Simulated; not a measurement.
# Sr2SbTaO6, PBE: a self-consistent calculation at fixed positions

Program: an electronic-structure code (development build), plane waves with its own PAW datasets. The cell is a known structure type with other elements put in, then strained and with its atoms displaced. It was generated, and needn't be a real material.

## Input

Lengths are in Å, energies in eV and positions fractional. Keys for the starting density, mixing and convergence are left out.

```yaml
crystal:
  lattice:
    - [0.00591, 5.85295, 0.065379]
    - [5.913332, 0.00591, -0.030264]
    - [2.981048, 2.883141, -4.12929]
  atoms:
    - { symbol: Sr, position: [0.722455, 0.249371, 0.482099] }
    - { symbol: Sr, position: [0.249954, 0.751224, 0.510047] }
    - { symbol: Sb, position: [0.014996, 0.001363, 0.996438] }
    - { symbol: Ta, position: [0.492211, 0.516814, 0.005494] }
    - { symbol: O, position: [0.25655, 0.284562, 0.458358] }
    - { symbol: O, position: [0.734213, 0.753152, 0.502807] }
    - { symbol: O, position: [0.227942, 0.256489, 0.984006] }
    - { symbol: O, position: [0.271562, 0.764298, 0.008473] }
    - { symbol: O, position: [0.733754, 0.746221, 0.990508] }
    - { symbol: O, position: [0.737375, 0.218573, 0.007628] }
kpoints:
  mp_grid: { grid: [4, 4, 4], shift: [0.0, 0.0, 0.5] }
magnetization:
  spin_polarized: false
scf:
  occupations: { method: fermi_dirac }
  lower_state_search: "off"
hamiltonian:
  pseudopotentials: { kind: paw }
  xc: pbe
basis:
  ecutwfc: 420
```

## Result

- Free energy: -26917.3648 eV per cell, -2691.7365 eV per atom (its zero depends on the PAW datasets)
- Energy extrapolated to zero smearing: -26917.3485 eV per cell
- Valence electrons: 84
- k-points at the start of the run: 32
- Spin: not polarised

Electrons near each atom are the smooth valence density's integral over a sphere (radii in Å: Sr 1.40, Sb 1.40, Ta 1.40, O 0.95). The spheres may overlap, only waves up to 11 Å⁻¹ are summed, and the values aren't ionic charges.

| Atom | Electrons |
|---|---|
| Sr 1 | 7.96 |
| Sr 2 | 7.96 |
| Sb 3 | 13.69 |
| Ta 4 | 11.86 |
| O 5 | 5.77 |
| O 6 | 5.71 |
| O 7 | 5.75 |
| O 8 | 5.78 |
| O 9 | 5.74 |
| O 10 | 5.67 |

Long-wave Fourier components of the smooth valence density, as its integral over the cell times exp(-iG·r), in electrons:

| h k l | d, Å | Re | Im |
|---|---|---|---|
| 0 1 1 | 4.838 | 2.06 | 1.43 |
| 1 0 0 | 4.832 | -0.76 | -1.56 |
| 0 1 0 | 4.791 | 2.54 | 1.11 |
| 1 0 1 | 4.731 | 3.08 | -0.58 |
| 1 1 1 | 4.164 | 17.6 | -4.90 |
| 1 -1 0 | 4.155 | 17.3 | 3.04 |
| 0 0 1 | 4.146 | 17.7 | -1.29 |
| 1 -1 -1 | 2.969 | 15.1 | 1.27 |
| 0 2 1 | 2.957 | 15.2 | -3.33 |
| 1 1 0 | 2.951 | 14.9 | -0.45 |
| 2 0 1 | 2.926 | 15.0 | 0.40 |
| 1 1 2 | 2.925 | 14.6 | -4.51 |
| 1 -1 1 | 2.901 | 14.8 | 1.86 |
| 1 -2 -1 | 2.527 | 0.62 | -2.33 |

This state isn't known to be the ground state.
